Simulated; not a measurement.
# CsCd4As2Cl, r2SCAN: a self-consistent calculation at fixed positions

Program: an electronic-structure code (development build), plane waves with its own PAW datasets. The cell is a crystal's, with a point defect. It was generated, and needn't be a real material.

## Input

Lengths are in Å, energies in eV and positions fractional. Keys for the starting density, mixing and convergence are left out.

```yaml
crystal:
  lattice:
    - [4.569374, -0.032937, 0.034877]
    - [-0.032937, 4.579337, -0.018977]
    - [0.083623, -0.045501, 10.87267]
  atoms:
    - { symbol: Cs, position: [0.955611, 0.966548, 0.53659] }
    - { symbol: Cd, position: [0.990011, 0.441731, 0.143609] }
    - { symbol: Cd, position: [0.510644, 0.950371, 0.142854] }
    - { symbol: Cd, position: [0.01075, 0.592542, 0.839788] }
    - { symbol: Cd, position: [0.528697, 0.945978, 0.838052] }
    - { symbol: As, position: [0.543036, 0.422623, 0.307456] }
    - { symbol: Cl, position: [0.563956, 0.488287, 0.685543] }
    - { symbol: As, position: [0.973231, 0.93184, 0.034131] }
kpoints:
  mp_grid: { grid: [4, 4, 2], shift: [0.0, 0.5, 0.5] }
magnetization:
  spin_polarized: false
scf:
  occupations: { method: fermi_dirac, width: 0.0403 }
  lower_state_search: "off"
hamiltonian:
  pseudopotentials: { kind: paw }
  xc: r2scan
basis:
  ecutwfc: 500
```

## Result

- Free energy: -49572.5012 eV per cell, -6196.5626 eV per atom (its zero depends on the PAW datasets)
- Energy extrapolated to zero smearing: -49572.4938 eV per cell
- Valence electrons: 126
- k-points at the start of the run: 16
- Spin: not polarised

Electrons near each atom are the smooth valence density's integral over a sphere (radii in Å: Cs 1.40, Cd 1.40, As 1.40, Cl 1.28). The spheres may overlap, only waves up to 11 Å⁻¹ are summed, and the values aren't ionic charges.

| Atom | Electrons |
|---|---|
| Cs 1 | 6.69 |
| Cd 2 | 18.79 |
| Cd 3 | 18.82 |
| Cd 4 | 18.73 |
| Cd 5 | 18.74 |
| As 6 | 13.90 |
| Cl 7 | 6.25 |
| As 8 | 14.32 |

Long-wave Fourier components of the smooth valence density, as its integral over the cell times exp(-iG·r), in electrons:

| h k l | d, Å | Re | Im |
|---|---|---|---|
| 0 0 1 | 10.871 | 42.9 | -6.30 |
| 0 0 2 | 5.436 | -19.6 | -6.11 |
| 0 1 0 | 4.579 | 2.41 | 13.8 |
| 1 0 0 | 4.569 | 0.68 | 12.9 |
| 1 0 1 | 4.235 | 14.7 | 6.26 |
| 0 1 -1 | 4.232 | 29.7 | 7.46 |
| 0 1 1 | 4.208 | -3.92 | 18.8 |
| 1 0 -1 | 4.189 | 11.7 | -4.37 |
| 0 0 3 | 3.624 | -37.0 | -10.0 |
| 1 0 2 | 3.524 | 25.2 | -12.0 |
| 0 1 -2 | 3.516 | 29.0 | 11.7 |
| 0 1 2 | 3.488 | 14.9 | -4.61 |
| 1 0 -2 | 3.471 | 22.9 | 8.14 |
| 1 -1 0 | 3.257 | -26.3 | -2.07 |

This state isn't known to be the ground state.
